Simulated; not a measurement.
# Er2P2O8, r2SCAN: a self-consistent calculation at fixed positions

Program: an electronic-structure code (development build), plane waves with its own PAW datasets. The cell is strained, with displaced atoms. It was generated, and needn't be a real material.

## Input

Lengths are in Å, energies in eV and positions fractional. Keys for the starting density, mixing and convergence are left out.

```yaml
crystal:
  lattice:
    - [-3.412274, 3.440668, 2.985703]
    - [3.415012, -3.434063, 2.981286]
    - [3.431916, 3.453706, -2.978158]
  atoms:
    - { symbol: Er, position: [0.892098, 0.123721, 0.747196] }
    - { symbol: Er, position: [0.136128, 0.870619, 0.244838] }
    - { symbol: P, position: [0.625851, 0.366555, 0.227318] }
    - { symbol: P, position: [0.380935, 0.618315, 0.745262] }
    - { symbol: O, position: [0.274962, 0.220685, 0.08048] }
    - { symbol: O, position: [0.21728, 0.648972, 0.937183] }
    - { symbol: O, position: [0.621199, 0.191499, 0.409055] }
    - { symbol: O, position: [0.214523, 0.299864, 0.581074] }
    - { symbol: O, position: [0.705334, 0.784963, 0.921281] }
    - { symbol: O, position: [0.790296, 0.70913, 0.428171] }
    - { symbol: O, position: [0.384169, 0.803554, 0.579239] }
    - { symbol: O, position: [0.794043, 0.365865, 0.079497] }
kpoints:
  mp_grid: { grid: [4, 4, 4], shift: [0.0, 0.5, 0.5] }
magnetization:
  spin_polarized: false
scf:
  occupations: { method: methfessel_paxton, width: 0.1901 }
hamiltonian:
  pseudopotentials: { kind: paw }
  xc: r2scan
basis:
  ecutwfc: 500
```

## Result

- Free energy: -30274.6040 eV per cell, -2522.8837 eV per atom (its zero depends on the PAW datasets)
- Energy extrapolated to zero smearing: -30274.5406 eV per cell
- Valence electrons: 102
- k-points at the start of the run: 32
- Spin: not polarised

Electrons near each atom are the smooth valence density's integral over a sphere (radii in Å: Er 1.40, P 1.39, O 0.95). The spheres may overlap, only waves up to 11 Å⁻¹ are summed, and the values aren't ionic charges.

| Atom | Electrons |
|---|---|
| Er 1 | 20.01 |
| Er 2 | 20.02 |
| P 3 | 9.36 |
| P 4 | 9.84 |
| O 5 | 5.90 |
| O 6 | 5.89 |
| O 7 | 5.88 |
| O 8 | 6.06 |
| O 9 | 6.01 |
| O 10 | 5.91 |
| O 11 | 5.91 |
| O 12 | 6.07 |

Long-wave Fourier components of the smooth valence density, as its integral over the cell times exp(-iG·r), in electrons:

| h k l | d, Å | Re | Im |
|---|---|---|---|
| 0 0 1 | 4.872 | 0.90 | -0.60 |
| 1 -1 0 | 4.844 | 0.17 | 1.11 |
| 1 0 0 | 4.517 | 16.1 | -2.28 |
| 0 1 -1 | 4.507 | -16.9 | -0.08 |
| 0 1 0 | 4.500 | 16.8 | 0.77 |
| 1 0 -1 | 4.496 | 17.1 | -2.51 |
| 1 -1 1 | 3.447 | -43.4 | 3.52 |
| 1 -1 -1 | 3.423 | 42.6 | -5.10 |
| 1 1 -1 | 2.983 | 0.51 | -0.43 |
| 1 0 1 | 2.744 | -6.93 | 0.61 |
| 0 1 -2 | 2.739 | -7.96 | 0.91 |
| 0 1 1 | 2.734 | 6.93 | 0.72 |
| 2 -1 0 | 2.733 | -5.95 | 2.21 |
| 1 0 -2 | 2.730 | -6.82 | 2.59 |

This state isn't known to be the ground state.
